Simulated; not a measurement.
# Yb2O8Cr2, r2SCAN: a self-consistent calculation at fixed positions

Program: an electronic-structure code (development build), plane waves with its own PAW datasets. The cell is a known structure type with other elements put in, then strained and with its atoms displaced. It was generated, and needn't be a real material.

## Input

Lengths are in Å, energies in eV and positions fractional. Keys for the starting density, mixing and convergence are left out.

```yaml
crystal:
  lattice:
    - [-3.575434, 3.531839, 2.961649]
    - [3.703726, -3.585693, 3.168872]
    - [3.625492, 3.635751, -3.022917]
  atoms:
    - { symbol: Yb, position: [0.892391, 0.151746, 0.782026] }
    - { symbol: Yb, position: [0.130485, 0.8885, 0.254769] }
    - { symbol: O, position: [0.606631, 0.176605, 0.440027] }
    - { symbol: O, position: [0.211356, 0.249502, 0.57053] }
    - { symbol: O, position: [0.263451, 0.204871, 0.059068] }
    - { symbol: O, position: [0.188096, 0.637487, 0.932091] }
    - { symbol: O, position: [0.372543, 0.817396, 0.549747] }
    - { symbol: O, position: [0.855865, 0.40108, 0.093637] }
    - { symbol: O, position: [0.736673, 0.800387, 0.922468] }
    - { symbol: O, position: [0.809784, 0.733141, 0.436588] }
    - { symbol: Cr, position: [0.624241, 0.382594, 0.238069] }
    - { symbol: Cr, position: [0.389836, 0.620578, 0.750713] }
kpoints:
  mp_grid: { grid: [4, 4, 4], shift: [0.5, 0.5, 0.0] }
magnetization:
  spin_polarized: false
scf:
  occupations: { method: fermi_dirac, width: 0.112 }
  lower_state_search: standard
hamiltonian:
  pseudopotentials: { kind: paw }
  xc: r2scan
basis:
  ecutwfc: 500
```

## Result

- Free energy: -38933.8079 eV per cell, -3244.4840 eV per atom (its zero depends on the PAW datasets)
- Energy extrapolated to zero smearing: -38933.5506 eV per cell
- Valence electrons: 124
- k-points at the start of the run: 32
- Spin: not polarised

Electrons near each atom are the smooth valence density's integral over a sphere (radii in Å: Yb 1.40, O 0.95, Cr 1.40). The spheres may overlap, only waves up to 11 Å⁻¹ are summed, and the values aren't ionic charges.

| Atom | Electrons |
|---|---|
| Yb 1 | 22.11 |
| Yb 2 | 22.18 |
| O 3 | 5.62 |
| O 4 | 5.66 |
| O 5 | 5.76 |
| O 6 | 5.64 |
| O 7 | 5.61 |
| O 8 | 5.71 |
| O 9 | 5.80 |
| O 10 | 5.66 |
| Cr 11 | 15.24 |
| Cr 12 | 15.17 |

Long-wave Fourier components of the smooth valence density, as its integral over the cell times exp(-iG·r), in electrons:

| h k l | d, Å | Re | Im |
|---|---|---|---|
| 0 0 1 | 5.159 | 3.46 | -0.68 |
| 1 -1 0 | 5.086 | 1.47 | -1.46 |
| 0 1 0 | 4.797 | 9.49 | -2.30 |
| 0 1 -1 | 4.698 | -13.3 | -1.04 |
| 1 0 0 | 4.616 | 12.0 | -2.90 |
| 1 0 -1 | 4.607 | 15.3 | 2.75 |
| 1 -1 -1 | 3.662 | 61.8 | 4.70 |
| 1 -1 1 | 3.583 | -61.0 | 5.59 |
| 1 1 -1 | 3.063 | 1.07 | -0.82 |
| 0 1 1 | 2.927 | 0.33 | -4.94 |
| 1 -2 0 | 2.920 | -2.82 | -2.88 |
| 1 -2 1 | 2.877 | 1.25 | -0.72 |
| 1 0 1 | 2.865 | 4.16 | 2.38 |
| 0 1 -2 | 2.860 | 2.24 | -4.09 |

This state isn't known to be the ground state.
